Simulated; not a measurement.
# CdPd, PBE: a self-consistent calculation at fixed positions

Program: an electronic-structure code (development build), plane waves with its own PAW datasets. The system is an isolated atom, molecule or cluster in a periodic box.

## Input

Lengths are in Å, energies in eV and positions fractional. Keys for the starting density, mixing and convergence are left out.

```yaml
crystal:
  lattice:
    - [11.849102, 0.0, 0.0]
    - [0.0, 12.095581, 0.0]
    - [0.0, 0.0, 11.545389]
  atoms:
    - { symbol: Cd, position: [0.896631, 0.24423, 0.776207] }
    - { symbol: Pd, position: [0.926623, 0.139366, 0.042239] }
kpoints:
  mp_grid: { grid: [1, 1, 1], shift: [0.0, 0.0, 0.0] }
magnetization:
  spin_polarized: false
scf:
  occupations: { method: gaussian, width: 0.1355 }
  lower_state_search: "off"
hamiltonian:
  pseudopotentials: { kind: paw }
  xc: pbe
basis:
  ecutwfc: 420
```

## Result

- Free energy: -15223.3214 eV per cell, -7611.6607 eV per atom (its zero depends on the PAW datasets)
- Energy extrapolated to zero smearing: -15223.3214 eV per cell
- Valence electrons: 38
- k-points at the start of the run: 1
- Spin: not polarised

Electrons near each atom are the smooth valence density's integral over a sphere (radii in Å: Cd 1.40, Pd 1.40). The spheres may overlap, only waves up to 11 Å⁻¹ are summed, and the values aren't ionic charges.

| Atom | Electrons |
|---|---|
| Cd 1 | 18.57 |
| Pd 2 | 16.99 |

Long-wave Fourier components of the smooth valence density, as its integral over the cell times exp(-iG·r), in electrons:

| h k l | d, Å | Re | Im |
|---|---|---|---|
| 0 1 0 | 12.096 | 11.9 | -32.8 |
| 1 0 0 | 11.849 | 31.1 | 19.5 |
| 0 0 1 | 11.545 | 20.1 | 14.5 |
| 1 1 0 | 8.464 | 27.5 | -21.4 |
| 1 -1 0 | 8.464 | -6.90 | 31.9 |
| 0 1 1 | 8.352 | 25.7 | -17.8 |
| 0 1 -1 | 8.352 | -4.52 | -13.6 |
| 1 0 1 | 8.269 | 7.90 | 20.0 |
| 1 0 -1 | 8.269 | 26.4 | -1.63 |
| 1 1 1 | 6.826 | 28.7 | -1.26 |
| 1 1 -1 | 6.826 | 4.27 | -16.2 |
| 1 -1 1 | 6.826 | -8.62 | 6.61 |
| 1 -1 -1 | 6.826 | 12.5 | 29.3 |
| 0 2 0 | 6.048 | -20.7 | -17.1 |

This state isn't known to be the ground state.
